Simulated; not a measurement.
# Se3Sc3Sn2As2, r2SCAN: a self-consistent calculation at fixed positions

Program: an electronic-structure code (development build), plane waves with its own PAW datasets. The cell is a stack of two films. It was generated, and needn't be a real material.

## Input

Lengths are in Å, energies in eV and positions fractional. Keys for the starting density, mixing and convergence are left out.

```yaml
crystal:
  lattice:
    - [4.048756, 0.003772, 0.046931]
    - [2.021111, -3.382352, 0.066381]
    - [0.190457, -0.201102, 15.43844]
  atoms:
    - { symbol: Se, position: [0.541287, 0.179382, 0.043748] }
    - { symbol: Se, position: [0.908425, 0.481327, 0.232551] }
    - { symbol: Se, position: [0.189115, 0.873258, 0.423066] }
    - { symbol: Sc, position: [0.183588, 0.823974, 0.135177] }
    - { symbol: Sc, position: [0.657177, 0.049681, 0.328121] }
    - { symbol: Sc, position: [0.953197, 0.482148, 0.506137] }
    - { symbol: Sn, position: [0.785466, 0.44033, 0.736896] }
    - { symbol: Sn, position: [0.146162, 0.712422, 0.927201] }
    - { symbol: As, position: [0.111718, 0.814022, 0.608793] }
    - { symbol: As, position: [0.536005, 0.086403, 0.837563] }
kpoints:
  mp_grid: { grid: [5, 5, 2], shift: [0.0, 0.5, 0.5] }
magnetization:
  spin_polarized: false
scf:
  occupations: { method: fermi_dirac }
  lower_state_search: "off"
hamiltonian:
  pseudopotentials: { kind: paw }
  xc: r2scan
basis:
  ecutwfc: 500
```

## Result

- Free energy: -44669.5351 eV per cell, -4466.9535 eV per atom (its zero depends on the PAW datasets)
- Energy extrapolated to zero smearing: -44669.4602 eV per cell
- Valence electrons: 139
- k-points at the start of the run: 25
- Spin: not polarised

Electrons near each atom are the smooth valence density's integral over a sphere (radii in Å: Se 1.40, Sc 1.40, Sn 1.40, As 1.40). The spheres may overlap, only waves up to 11 Å⁻¹ are summed, and the values aren't ionic charges.

| Atom | Electrons |
|---|---|
| Se 1 | 15.31 |
| Se 2 | 15.35 |
| Se 3 | 15.45 |
| Sc 4 | 9.61 |
| Sc 5 | 9.75 |
| Sc 6 | 9.82 |
| Sn 7 | 12.20 |
| Sn 8 | 12.41 |
| As 9 | 14.19 |
| As 10 | 14.38 |

Long-wave Fourier components of the smooth valence density, as its integral over the cell times exp(-iG·r), in electrons:

| h k l | d, Å | Re | Im |
|---|---|---|---|
| 0 0 1 | 15.431 | 1.64 | -2.75 |
| 0 0 2 | 7.716 | 1.51 | 5.51 |
| 0 0 3 | 5.144 | -5.78 | -1.18 |
| 0 0 4 | 3.858 | -1.06 | -1.89 |
| 1 0 0 | 3.477 | 14.0 | -3.02 |
| 1 1 0 | 3.470 | 7.34 | 14.0 |
| 1 1 1 | 3.410 | -12.0 | 24.8 |
| 1 0 1 | 3.398 | -24.9 | -2.81 |
| 1 0 -1 | 3.387 | -23.4 | 10.7 |
| 0 1 0 | 3.383 | 7.67 | 9.55 |
| 1 1 -1 | 3.361 | -3.04 | 16.6 |
| 0 1 1 | 3.323 | 2.88 | -15.0 |
| 0 1 -1 | 3.287 | 2.09 | -13.9 |
| 1 1 2 | 3.205 | 7.78 | 10.4 |

This state isn't known to be the ground state.
